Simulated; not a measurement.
# Cs4O4S4, r2SCAN: a self-consistent calculation at fixed positions

Program: an electronic-structure code (development build), plane waves with its own PAW datasets. The cell is a known structure type with other elements put in, at an estimated volume. It was generated, and needn't be a real material.

## Input

Lengths are in Å, energies in eV and positions fractional. Keys for the starting density, mixing and convergence are left out.

```yaml
crystal:
  lattice:
    - [0.0, 0.0, 6.271925]
    - [5.163919, -5.163919, 3.135963]
    - [5.163919, 5.163919, -3.135963]
  atoms:
    - { symbol: Cs, position: [0.75, 0.184, 0.184] }
    - { symbol: Cs, position: [0.066, 0.184, 0.816] }
    - { symbol: Cs, position: [0.75, 0.816, 0.816] }
    - { symbol: Cs, position: [0.434, 0.816, 0.184] }
    - { symbol: O, position: [0.25, 0.186, 0.186] }
    - { symbol: O, position: [0.564, 0.186, 0.814] }
    - { symbol: O, position: [0.25, 0.814, 0.814] }
    - { symbol: O, position: [0.936, 0.814, 0.186] }
    - { symbol: S, position: [0.397, 0.206, 0.5] }
    - { symbol: S, position: [0.397, 0.5, 0.794] }
    - { symbol: S, position: [0.103, 0.794, 0.5] }
    - { symbol: S, position: [0.103, 0.5, 0.206] }
kpoints:
  mp_grid: { grid: [4, 3, 3], shift: [0.5, 0.0, 0.0] }
magnetization:
  spin_polarized: false
scf:
  occupations: { method: fermi_dirac }
  lower_state_search: "off"
hamiltonian:
  pseudopotentials: { kind: paw }
  xc: r2scan
basis:
  ecutwfc: 500
```

## Result

- Free energy: -28634.8556 eV per cell, -2386.2380 eV per atom (its zero depends on the PAW datasets)
- Energy extrapolated to zero smearing: -28634.6367 eV per cell
- Valence electrons: 84
- k-points at the start of the run: 12
- Spin: not polarised

Electrons near each atom are the smooth valence density's integral over a sphere (radii in Å: Cs 1.40, O 0.95, S 1.32). The spheres may overlap, only waves up to 11 Å⁻¹ are summed, and the values aren't ionic charges.

| Atom | Electrons |
|---|---|
| Cs 1 | 6.72 |
| Cs 2 | 6.72 |
| Cs 3 | 6.72 |
| Cs 4 | 6.72 |
| O 5 | 5.42 |
| O 6 | 5.42 |
| O 7 | 5.42 |
| O 8 | 5.42 |
| S 9 | 4.83 |
| S 10 | 4.83 |
| S 11 | 4.83 |
| S 12 | 4.83 |

Long-wave Fourier components of the smooth valence density, as its integral over the cell times exp(-iG·r), in electrons:

| h k l | d, Å | Re | Im |
|---|---|---|---|
| 0 0 1 | 7.303 | 13.2 | 0.00 |
| 0 1 0 | 7.303 | 13.2 | 0.00 |
| 1 1 -1 | 5.361 | 0.00 | -10.6 |
| 1 0 0 | 5.361 | 0.00 | -10.6 |
| 1 0 -1 | 5.361 | 0.00 | 10.6 |
| 1 1 0 | 5.361 | 0.00 | 10.6 |
| 0 1 1 | 5.164 | 2.30 | 0.00 |
| 0 1 -1 | 5.164 | 2.30 | 0.00 |
| 1 1 -2 | 3.719 | 0.00 | -3.72 |
| 1 2 -1 | 3.719 | 0.00 | -3.72 |
| 1 0 1 | 3.719 | 0.00 | -3.72 |
| 1 0 -2 | 3.719 | 0.00 | 3.72 |
| 1 1 1 | 3.719 | 0.00 | 3.72 |
| 1 2 0 | 3.719 | 0.00 | 3.72 |

This state isn't known to be the ground state.
